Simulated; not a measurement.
# Ti2Mn2O8, PBE +U: a self-consistent calculation at fixed positions

Program: an electronic-structure code (development build), plane waves with its own PAW datasets. The cell is a known structure type with other elements put in, at an estimated volume. It was generated, and needn't be a real material.

## Input

Lengths are in Å, energies in eV and positions fractional. Keys for the starting density, mixing and convergence are left out.

```yaml
crystal:
  lattice:
    - [2.76906519, 4.21530668, 0.0]
    - [2.76906519, -4.21530668, 0.0]
    - [0.0, 0.0, -6.19299497]
  atoms:
    - { symbol: Ti, position: [0.0, 0.0, 0.0] }
    - { symbol: Ti, position: [0.0, 0.0, 0.5] }
    - { symbol: Mn, position: [0.355, 0.645, 0.75] }
    - { symbol: Mn, position: [0.645, 0.355, 0.25] }
    - { symbol: O, position: [0.24, 0.76, 0.97] }
    - { symbol: O, position: [0.76, 0.24, 0.47] }
    - { symbol: O, position: [0.76, 0.24, 0.03] }
    - { symbol: O, position: [0.24, 0.76, 0.53] }
    - { symbol: O, position: [0.24, 0.28, 0.75] }
    - { symbol: O, position: [0.76, 0.72, 0.25] }
    - { symbol: O, position: [0.28, 0.24, 0.25] }
    - { symbol: O, position: [0.72, 0.76, 0.75] }
kpoints:
  mp_grid: { grid: [4, 4, 3], shift: [0.5, 0.5, 0.5] }
magnetization:
  spin_polarized: true
scf:
  occupations: { method: fermi_dirac }
hamiltonian:
  pseudopotentials: { kind: paw }
  xc: pbe
  hubbard:
    projectors: all-electron-ortho-atomic
    sites:
      - { species: Mn, l: d, u_eff: 2.7 }
      - { species: Ti, l: d, u_eff: 3.54 }
basis:
  ecutwfc: 420
```

## Result

- Free energy: -17330.5014 eV per cell, -1444.2084 eV per atom (its zero depends on the PAW datasets)
- Energy extrapolated to zero smearing: -17330.4987 eV per cell
- Valence electrons: 102
- k-points at the start of the run: 12
- Spin: collinear
- Total spin moment of the cell: about 6.0 μB

Electrons near each atom are the smooth valence density's integral over a sphere (radii in Å: Ti 1.40, Mn 1.40, O 0.95). The spheres may overlap, only waves up to 11 Å⁻¹ are summed, and the values aren't ionic charges. The spin moments are the program's own, from other spheres that don't overlap.

| Atom | Electrons | Spin moment, μB |
|---|---|---|
| Ti 1 | 11.09 | 0.69 |
| Ti 2 | 11.09 | 0.69 |
| Mn 3 | 17.27 | 1.64 |
| Mn 4 | 17.27 | 1.64 |
| O 5 | 5.71 | 0.02 |
| O 6 | 5.71 | 0.02 |
| O 7 | 5.71 | 0.02 |
| O 8 | 5.71 | 0.02 |
| O 9 | 5.77 | -0.02 |
| O 10 | 5.77 | -0.02 |
| O 11 | 5.77 | -0.02 |
| O 12 | 5.77 | -0.02 |

Long-wave Fourier components of the smooth valence density, as its integral over the cell times exp(-iG·r), in electrons:

| h k l | d, Å | Re | Im |
|---|---|---|---|
| 0 1 0 | 4.629 | 3.28 | 0.00 |
| 1 0 0 | 4.629 | 3.28 | 0.00 |
| 1 -1 0 | 4.215 | 11.0 | 0.00 |
| 0 1 1 | 3.708 | -21.7 | 0.00 |
| 0 1 -1 | 3.708 | 21.7 | 0.00 |
| 1 0 1 | 3.708 | 21.7 | 0.00 |
| 1 0 -1 | 3.708 | -21.7 | 0.00 |
| 1 -1 1 | 3.485 | -25.5 | 0.00 |
| 1 -1 -1 | 3.485 | 25.5 | 0.00 |
| 0 0 2 | 3.096 | -7.53 | 0.00 |
| 1 1 0 | 2.769 | 32.9 | 0.00 |
| 0 1 2 | 2.574 | 25.8 | 0.00 |
| 0 1 -2 | 2.574 | 25.8 | 0.00 |
| 1 0 2 | 2.574 | 25.8 | 0.00 |

This state isn't known to be the ground state.
